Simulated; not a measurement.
# Zn2Pt2, HSE06 with spin-orbit coupling: a self-consistent calculation at fixed positions

Program: an electronic-structure code (development build), plane waves with its own PAW datasets. The cell is a known structure type with other elements put in, then strained and with its atoms displaced. It was generated, and needn't be a real material.

## Input

Lengths are in Å, energies in eV and positions fractional. Keys for the starting density, mixing and convergence are left out.

```yaml
crystal:
  lattice:
    - [1.745746, 3.092991, -0.039834]
    - [-1.937871, 3.203914, -0.015436]
    - [-0.03905, -0.051076, 5.60776]
  atoms:
    - { symbol: Zn, position: [0.347604, 0.359605, 0.001234] }
    - { symbol: Zn, position: [0.705695, 0.675117, 0.513447] }
    - { symbol: Pt, position: [0.315518, 0.314493, 0.362337] }
    - { symbol: Pt, position: [0.677909, 0.652069, 0.885993] }
kpoints:
  mp_grid: { grid: [4, 3, 2], shift: [0, 0, 0] }
magnetization:
  noncollinear: true
  spin_orbit: true
scf:
  occupations: { method: fermi_dirac }
hamiltonian:
  pseudopotentials: { kind: paw_fr }
  xc: hse06
basis:
  ecutwfc: 420
```

## Result

The hybrid ran on the mesh above. Its free energy and density were then corrected to a 6×6×3 mesh, by adding the change that a PBE run showed between the two meshes.

- Free energy: -31704.7188 eV per cell, -7926.1797 eV per atom (its zero depends on the PAW datasets)
- Valence electrons: 60
- k-points at the start of the run: 14
- Spin: spinor wavefunctions, with every site's spin moment under 0.01 μB

Electrons near each atom are the smooth valence density's integral over a sphere (radii in Å: Zn 1.40, Pt 1.40). The spheres may overlap, only waves up to 11 Å⁻¹ are summed, and the values aren't ionic charges.

| Atom | Electrons |
|---|---|
| Zn 1 | 13.22 |
| Zn 2 | 12.73 |
| Pt 3 | 17.56 |
| Pt 4 | 17.65 |

Long-wave Fourier components of the smooth valence density, as its integral over the cell times exp(-iG·r), in electrons:

| h k l | d, Å | Re | Im |
|---|---|---|---|
| 0 0 1 | 5.607 | 1.66 | -0.80 |
| 0 1 0 | 3.262 | -21.0 | -0.16 |
| 1 1 0 | 3.144 | -21.9 | 0.75 |
| 1 0 0 | 3.094 | -16.6 | 1.03 |
| 0 1 1 | 2.824 | -16.7 | -2.20 |
| 0 1 -1 | 2.816 | 9.99 | -0.02 |
| 0 0 2 | 2.803 | 15.9 | 18.7 |
| 1 1 -1 | 2.764 | -7.35 | 0.26 |
| 1 0 -1 | 2.733 | 10.4 | -1.60 |
| 1 1 1 | 2.721 | 16.2 | 3.46 |
| 1 0 1 | 2.685 | -16.4 | -1.67 |
| 0 1 2 | 2.130 | -5.78 | -3.76 |
| 0 1 -2 | 2.123 | -9.00 | 8.85 |
| 1 1 -2 | 2.112 | -6.69 | 7.59 |

This state isn't known to be the ground state.
